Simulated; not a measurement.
# Au12Pr2, PBE: a self-consistent calculation at fixed positions

Program: an electronic-structure code (development build), plane waves with its own PAW datasets. The cell is disordered. It was generated, and needn't be a real material.

## Input

Lengths are in Å, energies in eV and positions fractional. Keys for the starting density, mixing and convergence are left out.

```yaml
crystal:
  lattice:
    - [6.396909, 1.01208, -0.883471]
    - [-0.000908, 6.252193, -1.075155]
    - [1.421049, 0.470803, 7.226491]
  atoms:
    - { symbol: Au, position: [0.783206, 0.656474, 0.946579] }
    - { symbol: Au, position: [0.583125, 0.688449, 0.598697] }
    - { symbol: Au, position: [0.278274, 0.940706, 0.45807] }
    - { symbol: Au, position: [0.293714, 0.488682, 0.224223] }
    - { symbol: Au, position: [0.939164, 0.154465, 0.661636] }
    - { symbol: Au, position: [0.050224, 0.925732, 0.942643] }
    - { symbol: Au, position: [0.349864, 0.063963, 0.130164] }
    - { symbol: Au, position: [0.097182, 0.331241, 0.952966] }
    - { symbol: Pr, position: [0.836584, 0.887618, 0.318725] }
    - { symbol: Pr, position: [0.102753, 0.572594, 0.615713] }
    - { symbol: Au, position: [0.393568, 0.628046, 0.913742] }
    - { symbol: Au, position: [0.927485, 0.341583, 0.292187] }
    - { symbol: Au, position: [0.618596, 0.034823, 0.838124] }
    - { symbol: Au, position: [0.509639, 0.236159, 0.549387] }
kpoints:
  mp_grid: { grid: [3, 3, 3], shift: [0.5, 0.5, 0.5] }
magnetization:
  spin_polarized: false
scf:
  occupations: { method: fermi_dirac }
  lower_state_search: "off"
hamiltonian:
  pseudopotentials: { kind: paw }
  xc: pbe
basis:
  ecutwfc: 420
```

## Result

- Free energy: -171660.3991 eV per cell, -12261.4571 eV per atom (its zero depends on the PAW datasets)
- Energy extrapolated to zero smearing: -171659.8488 eV per cell
- Valence electrons: 254
- k-points at the start of the run: 14
- Spin: not polarised

Electrons near each atom are the smooth valence density's integral over a sphere (radii in Å: Au 1.40, Pr 1.40). The spheres may overlap, only waves up to 11 Å⁻¹ are summed, and the values aren't ionic charges.

| Atom | Electrons |
|---|---|
| Au 1 | 17.99 |
| Au 2 | 17.89 |
| Au 3 | 17.94 |
| Au 4 | 17.89 |
| Au 5 | 17.97 |
| Au 6 | 18.03 |
| Au 7 | 17.95 |
| Au 8 | 18.07 |
| Pr 9 | 10.39 |
| Pr 10 | 10.45 |
| Au 11 | 17.97 |
| Au 12 | 17.83 |
| Au 13 | 17.91 |
| Au 14 | 17.83 |

Long-wave Fourier components of the smooth valence density, as its integral over the cell times exp(-iG·r), in electrons:

| h k l | d, Å | Re | Im |
|---|---|---|---|
| 0 0 1 | 7.314 | 14.0 | 17.1 |
| 1 0 0 | 6.411 | 3.24 | -18.2 |
| 0 1 0 | 6.203 | 10.6 | -4.30 |
| 1 0 1 | 5.040 | -9.88 | -16.9 |
| 0 1 -1 | 5.029 | 6.37 | 2.29 |
| 1 1 0 | 4.933 | -10.7 | -14.7 |
| 1 0 -1 | 4.628 | 40.4 | -1.10 |
| 0 1 1 | 4.480 | -18.1 | 20.9 |
| 1 1 -1 | 4.142 | -13.2 | -8.15 |
| 1 -1 0 | 4.098 | 4.46 | 22.8 |
| 1 1 1 | 4.040 | -17.4 | 15.8 |
| 1 -1 1 | 3.795 | 2.49 | 15.3 |
| 0 0 2 | 3.657 | 24.4 | 10.5 |
| 1 -1 -1 | 3.389 | 29.5 | 3.08 |

This state isn't known to be the ground state.
